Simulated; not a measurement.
# MnCl2, a composed functional: a self-consistent calculation at fixed positions

Program: an electronic-structure code (development build), plane waves with its own PAW datasets. The cell matches entry 9009130 of the Crystallography Open Database, at 0.991 times its volume per atom.

## Input

Lengths are in Å, energies in eV and positions fractional. Keys for the starting density, mixing and convergence are left out.

```yaml
crystal:
  lattice:
    - [1.83759532, 1.0609396, 5.80625284]
    - [-1.83759532, 1.0609396, 5.80625284]
    - [0.0, -2.12186923, 5.80625284]
  atoms:
    - { symbol: Mn, position: [0.0, 0.0, 0.0], spin: 4.5 }
    - { symbol: Cl, position: [0.25, 0.25, 0.25] }
    - { symbol: Cl, position: [0.75, 0.75, 0.75] }
kpoints:
  mp_grid: { grid: [4, 4, 4], shift: [0, 0, 0] }
magnetization:
  spin_polarized: true
scf:
  occupations: { method: fermi_dirac }
hamiltonian:
  pseudopotentials: { kind: paw }
  xc: { preset: r2scan0, exx: 0.168 }
basis:
  ecutwfc: 500
```

## Result

The hybrid ran on the mesh above. Its free energy and density were then corrected to a 6×6×6 mesh, by adding the change that an r2SCAN run showed between the two meshes.

- Free energy: -6075.1702 eV per cell, -2025.0567 eV per atom (its zero depends on the PAW datasets)
- Valence electrons: 29
- k-points at the start of the run: 13
- Spin: collinear
- Total spin moment of the cell: about 5.0 μB

Electrons near each atom are the smooth valence density's integral over a sphere (radii in Å: Mn 1.40, Cl 1.28). The spheres may overlap, only waves up to 11 Å⁻¹ are summed, and the values aren't ionic charges. The spin moments are the program's own, from other spheres that don't overlap.

| Atom | Electrons | Spin moment, μB |
|---|---|---|
| Mn 1 | 13.77 | 4.54 |
| Cl 2 | 6.27 | 0.08 |
| Cl 3 | 6.27 | 0.08 |

Long-wave Fourier components of the smooth valence density, as its integral over the cell times exp(-iG·r), in electrons:

| h k l | d, Å | Re | Im |
|---|---|---|---|
| 1 1 1 | 5.806 | 13.1 | 0.00 |
| 0 0 1 | 3.131 | 10.5 | 0.00 |
| 0 1 0 | 3.131 | 10.5 | 0.00 |
| 1 0 0 | 3.131 | 10.5 | 0.00 |
| 0 1 1 | 2.989 | 3.26 | 0.00 |
| 1 0 1 | 2.989 | 3.26 | 0.00 |
| 1 1 0 | 2.989 | 3.26 | 0.00 |
| 2 2 2 | 2.903 | 3.44 | 0.00 |
| 1 1 2 | 2.570 | 14.8 | 0.00 |
| 1 2 1 | 2.570 | 14.8 | 0.00 |
| 2 1 1 | 2.570 | 14.8 | 0.00 |
| 1 2 2 | 2.350 | 8.65 | 0.00 |
| 2 1 2 | 2.350 | 8.65 | 0.00 |
| 2 2 1 | 2.350 | 8.65 | 0.00 |

This state isn't known to be the ground state.
